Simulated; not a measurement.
# Be4Sb4, r2SCAN: a self-consistent calculation at fixed positions

Program: an electronic-structure code (development build), plane waves with its own PAW datasets. The cell is a known structure type with other elements put in, then strained and with its atoms displaced. It was generated, and needn't be a real material.

## Input

Lengths are in Å, energies in eV and positions fractional. Keys for the starting density, mixing and convergence are left out.

```yaml
crystal:
  lattice:
    - [5.528026, -0.069276, -0.034832]
    - [-0.043028, 3.479798, -0.016159]
    - [-0.038449, -0.028717, 6.160631]
  atoms:
    - { symbol: Be, position: [0.033761, 0.218551, 0.233626] }
    - { symbol: Be, position: [0.444612, 0.727381, 0.677818] }
    - { symbol: Be, position: [0.506789, 0.2625, 0.315724] }
    - { symbol: Be, position: [0.99985, 0.676792, 0.802641] }
    - { symbol: Sb, position: [0.181997, 0.17648, 0.566342] }
    - { symbol: Sb, position: [0.319957, 0.696873, 0.068782] }
    - { symbol: Sb, position: [0.68198, 0.148507, 0.955121] }
    - { symbol: Sb, position: [0.788249, 0.715237, 0.39976] }
kpoints:
  mp_grid: { grid: [3, 5, 3], shift: [0.5, 0.0, 0.0] }
magnetization:
  spin_polarized: false
scf:
  occupations: { method: fermi_dirac }
  lower_state_search: "off"
hamiltonian:
  pseudopotentials: { kind: paw }
  xc: r2scan
basis:
  ecutwfc: 500
```

## Result

- Free energy: -26362.6574 eV per cell, -3295.3322 eV per atom (its zero depends on the PAW datasets)
- Energy extrapolated to zero smearing: -26362.6117 eV per cell
- Valence electrons: 68
- k-points at the start of the run: 23
- Spin: not polarised

Electrons near each atom are the smooth valence density's integral over a sphere (radii in Å: Be 1.31, Sb 1.40). The spheres may overlap, only waves up to 11 Å⁻¹ are summed, and the values aren't ionic charges.

| Atom | Electrons |
|---|---|
| Be 1 | 2.33 |
| Be 2 | 2.12 |
| Be 3 | 2.37 |
| Be 4 | 1.99 |
| Sb 5 | 13.62 |
| Sb 6 | 13.53 |
| Sb 7 | 13.41 |
| Sb 8 | 13.49 |

Long-wave Fourier components of the smooth valence density, as its integral over the cell times exp(-iG·r), in electrons:

| h k l | d, Å | Re | Im |
|---|---|---|---|
| 0 0 1 | 6.160 | 1.25 | -4.30 |
| 1 0 0 | 5.526 | -2.27 | 0.12 |
| 1 0 -1 | 4.140 | -17.2 | 0.20 |
| 1 0 1 | 4.088 | -10.0 | 2.25 |
| 0 1 0 | 3.479 | 4.56 | 2.07 |
| 0 0 2 | 3.080 | 20.5 | 0.09 |
| 0 1 -1 | 3.042 | -11.5 | -3.98 |
| 0 1 1 | 3.017 | 12.1 | 6.29 |
| 1 -1 0 | 2.978 | 1.66 | 3.78 |
| 1 1 0 | 2.912 | -1.20 | 0.11 |
| 2 0 0 | 2.763 | -21.9 | -2.27 |
| 1 0 -2 | 2.705 | 20.3 | -1.27 |
| 1 -1 1 | 2.682 | -26.1 | 8.52 |
| 1 -1 -1 | 2.680 | -25.9 | 11.0 |

This state isn't known to be the ground state.
